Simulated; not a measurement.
# Al6Lu, PBE: a self-consistent calculation at fixed positions

Program: an electronic-structure code (development build), plane waves with its own PAW datasets. The cell is a known structure type with other elements put in, at an estimated volume. It was generated, and needn't be a real material.

## Input

Lengths are in Å, energies in eV and positions fractional. Keys for the starting density, mixing and convergence are left out.

```yaml
crystal:
  lattice:
    - [4.716829, 0.0, 0.0]
    - [0.0, 4.716829, 0.0]
    - [0.0, 0.0, 4.716829]
  atoms:
    - { symbol: Al, position: [0.197, 0.5, 0.5] }
    - { symbol: Al, position: [0.5, 0.197, 0.5] }
    - { symbol: Al, position: [0.803, 0.5, 0.5] }
    - { symbol: Al, position: [0.5, 0.803, 0.5] }
    - { symbol: Al, position: [0.5, 0.5, 0.197] }
    - { symbol: Al, position: [0.5, 0.5, 0.803] }
    - { symbol: Lu, position: [0.0, 0.0, 0.0] }
kpoints:
  mp_grid: { grid: [4, 4, 4], shift: [0.0, 0.0, 0.0] }
magnetization:
  spin_polarized: false
scf:
  occupations: { method: fermi_dirac, width: 0.0515 }
  lower_state_search: "off"
hamiltonian:
  pseudopotentials: { kind: paw }
  xc: pbe
basis:
  ecutwfc: 420
```

## Result

- Free energy: -17927.8106 eV per cell, -2561.1158 eV per atom (its zero depends on the PAW datasets)
- Energy extrapolated to zero smearing: -17927.7900 eV per cell
- Valence electrons: 43
- k-points at the start of the run: 10
- Spin: not polarised

Electrons near each atom are the smooth valence density's integral over a sphere (radii in Å: Al 1.40, Lu 1.40). The spheres may overlap, only waves up to 11 Å⁻¹ are summed, and the values aren't ionic charges.

| Atom | Electrons |
|---|---|
| Al 1 | 3.86 |
| Al 2 | 3.86 |
| Al 3 | 3.86 |
| Al 4 | 3.86 |
| Al 5 | 3.86 |
| Al 6 | 3.86 |
| Lu 7 | 22.64 |

Long-wave Fourier components of the smooth valence density, as its integral over the cell times exp(-iG·r), in electrons:

| h k l | d, Å | Re | Im |
|---|---|---|---|
| 0 0 1 | 4.717 | 15.2 | 0.00 |
| 0 1 0 | 4.717 | 15.2 | 0.00 |
| 1 0 0 | 4.717 | 15.2 | 0.00 |
| 0 1 1 | 3.335 | 18.8 | 0.00 |
| 0 1 -1 | 3.335 | 18.8 | 0.00 |
| 1 0 1 | 3.335 | 18.8 | 0.00 |
| 1 0 -1 | 3.335 | 18.8 | 0.00 |
| 1 1 0 | 3.335 | 18.8 | 0.00 |
| 1 -1 0 | 3.335 | 18.8 | 0.00 |
| 1 1 1 | 2.723 | 16.7 | 0.00 |
| 1 1 -1 | 2.723 | 16.7 | 0.00 |
| 1 -1 1 | 2.723 | 16.7 | 0.00 |
| 1 -1 -1 | 2.723 | 16.7 | 0.00 |
| 0 0 2 | 2.358 | 14.8 | 0.00 |

This state isn't known to be the ground state.
